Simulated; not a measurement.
# S4Li3, a composed functional: a self-consistent calculation at fixed positions

Program: an electronic-structure code (development build), plane waves with its own PAW datasets. The cell is a crystal's, with a point defect. It was generated, and needn't be a real material.

## Input

Lengths are in Å, energies in eV and positions fractional. Keys for the starting density, mixing and convergence are left out.

```yaml
crystal:
  lattice:
    - [1.665553, 2.861314, -0.001097]
    - [-1.648255, 2.851326, -0.014737]
    - [0.052821, -0.035404, 12.807349]
  atoms:
    - { symbol: S, position: [0.262837, 0.360415, 0.135786] }
    - { symbol: S, position: [0.756588, 0.643895, 0.620903] }
    - { symbol: S, position: [0.395402, 0.30074, 0.369742] }
    - { symbol: S, position: [0.609775, 0.695392, 0.878108] }
    - { symbol: Li, position: [0.025652, 0.970947, 0.503285] }
    - { symbol: Li, position: [0.980034, 0.049294, 0.230993] }
    - { symbol: Li, position: [0.016002, 0.08794, 0.752161] }
kpoints:
  mp_grid: { grid: [6, 6, 2], shift: [0.0, 0.0, 0.5] }
magnetization:
  spin_polarized: false
scf:
  occupations: { method: fermi_dirac }
  lower_state_search: "off"
hamiltonian:
  pseudopotentials: { kind: paw }
  xc: { exchange: r2scan, correlation: pbe }
total_charge: -1
basis:
  ecutwfc: 500
```

## Result

- Free energy: -4236.5644 eV per cell, -605.2235 eV per atom (its zero depends on the PAW datasets)
- Energy extrapolated to zero smearing: -4236.4479 eV per cell
- Valence electrons: 34
- k-points at the start of the run: 36
- Spin: not polarised

Electrons near each atom are the smooth valence density's integral over a sphere (radii in Å: S 1.32, Li 1.40). The spheres may overlap, only waves up to 11 Å⁻¹ are summed, and the values aren't ionic charges.

| Atom | Electrons |
|---|---|
| S 1 | 5.18 |
| S 2 | 5.32 |
| S 3 | 5.22 |
| S 4 | 5.07 |
| Li 5 | 3.08 |
| Li 6 | 3.44 |
| Li 7 | 3.07 |

Long-wave Fourier components of the smooth valence density, as its integral over the cell times exp(-iG·r), in electrons:

| h k l | d, Å | Re | Im |
|---|---|---|---|
| 0 0 1 | 12.807 | -2.65 | -0.51 |
| 0 0 2 | 6.403 | -3.02 | -0.66 |
| 0 0 3 | 4.269 | -3.33 | 1.33 |
| 0 0 4 | 3.202 | -5.93 | 0.96 |
| 1 0 0 | 2.874 | 1.59 | -0.08 |
| 0 1 0 | 2.859 | 0.47 | -1.12 |
| 1 1 0 | 2.856 | -0.23 | -1.23 |
| 1 0 1 | 2.807 | -6.74 | -0.55 |
| 1 0 -1 | 2.802 | 3.20 | -1.23 |
| 0 1 -1 | 2.796 | 3.81 | 0.22 |
| 1 1 -1 | 2.791 | -7.23 | -0.77 |
| 1 1 1 | 2.784 | 4.69 | -1.46 |
| 0 1 1 | 2.784 | -6.70 | 0.07 |
| 1 0 2 | 2.626 | -1.55 | -3.26 |

This state isn't known to be the ground state.
